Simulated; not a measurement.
# Ce2H6O6, PBE +U: a self-consistent calculation at fixed positions

Program: an electronic-structure code (development build), plane waves with its own PAW datasets. The cell is a known structure type with other elements put in, then strained and with its atoms displaced. It was generated, and needn't be a real material.

## Input

Lengths are in Å, energies in eV and positions fractional. Keys for the starting density, mixing and convergence are left out.

```yaml
crystal:
  lattice:
    - [6.509888, -0.114717, -0.022662]
    - [-3.354292, 5.862013, 0.111909]
    - [-0.012896, 0.066087, 3.720526]
  atoms:
    - { symbol: Ce, position: [0.338791, 0.644833, 0.215025], spin: 1.0 }
    - { symbol: Ce, position: [0.662505, 0.333998, 0.745069], spin: -1.0 }
    - { symbol: H, position: [0.309236, 0.139127, 0.26346] }
    - { symbol: H, position: [0.149856, 0.293966, 0.762678] }
    - { symbol: H, position: [0.852987, 0.152162, 0.252564] }
    - { symbol: H, position: [0.701147, 0.850944, 0.739958] }
    - { symbol: H, position: [0.859482, 0.720655, 0.231748] }
    - { symbol: H, position: [0.150793, 0.854627, 0.747811] }
    - { symbol: O, position: [0.39009, 0.314319, 0.251789] }
    - { symbol: O, position: [0.072845, 0.394263, 0.76278] }
    - { symbol: O, position: [0.655909, 0.088123, 0.23083] }
    - { symbol: O, position: [0.631496, 0.700773, 0.717895] }
    - { symbol: O, position: [0.912134, 0.617164, 0.259879] }
    - { symbol: O, position: [0.303447, 0.910712, 0.704543] }
kpoints:
  mp_grid: { grid: [3, 3, 5], shift: [0.5, 0.0, 0.0] }
magnetization:
  spin_polarized: true
scf:
  occupations: { method: fermi_dirac }
hamiltonian:
  pseudopotentials: { kind: paw }
  xc: pbe
  hubbard:
    sites: [{ species: Ce, l: f, u_eff: 2.54 }]
    projectors: all-electron-ortho-atomic
basis:
  ecutwfc: 420
```

## Result

- Free energy: -16659.9167 eV per cell, -1189.9940 eV per atom (its zero depends on the PAW datasets)
- Energy extrapolated to zero smearing: -16659.9167 eV per cell
- Valence electrons: 66
- k-points at the start of the run: 23
- Spin: collinear
- Total spin moment of the cell: about 0.0 μB

Electrons near each atom are the smooth valence density's integral over a sphere (radii in Å: Ce 1.40, H 0.66, O 0.95). The spheres may overlap, only waves up to 11 Å⁻¹ are summed, and the values aren't ionic charges. The spin moments are the program's own, from other spheres that don't overlap.

| Atom | Electrons | Spin moment, μB |
|---|---|---|
| Ce 1 | 9.24 | 0.94 |
| Ce 2 | 9.28 | -0.94 |
| H 3 | 0.93 | 0.00 |
| H 4 | 0.92 | 0.00 |
| H 5 | 0.74 | 0.00 |
| H 6 | 1.32 | 0.00 |
| H 7 | 1.18 | 0.00 |
| H 8 | 1.33 | 0.00 |
| O 9 | 5.83 | 0.00 |
| O 10 | 5.81 | 0.00 |
| O 11 | 5.72 | 0.00 |
| O 12 | 5.94 | 0.00 |
| O 13 | 5.88 | 0.00 |
| O 14 | 5.91 | 0.00 |

Long-wave Fourier components of the smooth valence density, as its integral over the cell times exp(-iG·r), in electrons:

| h k l | d, Å | Re | Im |
|---|---|---|---|
| 0 1 0 | 5.799 | -11.4 | -0.01 |
| 1 -1 0 | 5.760 | -9.44 | -1.39 |
| 1 0 0 | 5.593 | -11.2 | 0.41 |
| 0 0 1 | 3.719 | -0.67 | -0.07 |
| 1 -2 0 | 3.375 | -2.17 | -3.21 |
| 1 1 0 | 3.275 | -2.63 | 1.08 |
| 2 -1 0 | 3.253 | 0.80 | 0.08 |
| 0 1 1 | 3.181 | -1.10 | -0.69 |
| 1 -1 -1 | 3.157 | -0.96 | 3.14 |
| 1 0 1 | 3.114 | -0.82 | 1.42 |
| 1 -1 1 | 3.092 | -0.69 | 1.80 |
| 0 1 -1 | 3.082 | -0.87 | -1.88 |
| 1 0 -1 | 3.080 | 1.69 | -1.94 |
| 0 2 0 | 2.900 | -6.11 | 0.23 |

This state isn't known to be the ground state. An open f shell has many self-consistent states, and a run often ends in a higher one.
